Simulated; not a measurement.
# Ba2P2Cd2, a composed functional: a self-consistent calculation at fixed positions

Program: an electronic-structure code (development build), plane waves with its own PAW datasets. The cell is a known structure type with other elements put in, then strained and with its atoms displaced. It was generated, and needn't be a real material.

## Input

Lengths are in Å, energies in eV and positions fractional. Keys for the starting density, mixing and convergence are left out.

```yaml
crystal:
  lattice:
    - [4.640409, -0.081336, -0.035847]
    - [-2.390644, 4.188439, -0.033439]
    - [-0.071695, -0.118617, 9.503828]
  atoms:
    - { symbol: Ba, position: [0.004101, 0.053754, 0.977799] }
    - { symbol: Ba, position: [0.006367, 0.00381, 0.518351] }
    - { symbol: P, position: [0.303884, 0.626783, 0.738675] }
    - { symbol: P, position: [0.665392, 0.423864, 0.249679] }
    - { symbol: Cd, position: [0.324756, 0.662415, 0.283723] }
    - { symbol: Cd, position: [0.718582, 0.34264, 0.770953] }
kpoints:
  mp_grid: { grid: [5, 4, 2], shift: [0.0, 0.0, 0.0] }
magnetization:
  spin_polarized: false
scf:
  occupations: { method: fermi_dirac }
  lower_state_search: "off"
hamiltonian:
  pseudopotentials: { kind: paw }
  xc: { exchange: pbe, correlation: pbe }
basis:
  ecutwfc: 420
```

## Result

- Free energy: -29921.9578 eV per cell, -4986.9930 eV per atom (its zero depends on the PAW datasets)
- Energy extrapolated to zero smearing: -29921.8756 eV per cell
- Valence electrons: 70
- k-points at the start of the run: 22
- Spin: not polarised

Electrons near each atom are the smooth valence density's integral over a sphere (radii in Å: Ba 1.40, P 1.39, Cd 1.40). The spheres may overlap, only waves up to 11 Å⁻¹ are summed, and the values aren't ionic charges.

| Atom | Electrons |
|---|---|
| Ba 1 | 7.37 |
| Ba 2 | 7.37 |
| P 3 | 4.43 |
| P 4 | 4.33 |
| Cd 5 | 18.80 |
| Cd 6 | 18.89 |

Long-wave Fourier components of the smooth valence density, as its integral over the cell times exp(-iG·r), in electrons:

| h k l | d, Å | Re | Im |
|---|---|---|---|
| 0 0 1 | 9.501 | -1.85 | 2.48 |
| 0 0 2 | 4.750 | -26.5 | 11.1 |
| 0 1 0 | 4.145 | -11.5 | -0.87 |
| 1 -1 0 | 4.109 | -10.4 | 3.57 |
| 1 0 0 | 3.989 | -2.35 | 0.80 |
| 0 1 -1 | 3.835 | -22.3 | -7.38 |
| 1 -1 -1 | 3.773 | -18.0 | 0.27 |
| 1 -1 1 | 3.769 | 18.1 | -5.99 |
| 0 1 1 | 3.764 | 22.9 | -4.96 |
| 1 0 -1 | 3.712 | 24.2 | -0.31 |
| 1 0 1 | 3.644 | -22.0 | 10.4 |
| 0 0 3 | 3.167 | 3.21 | 1.19 |
| 0 1 -2 | 3.163 | 25.5 | 3.34 |
| 1 -1 -2 | 3.110 | 26.0 | 5.18 |

This state isn't known to be the ground state.
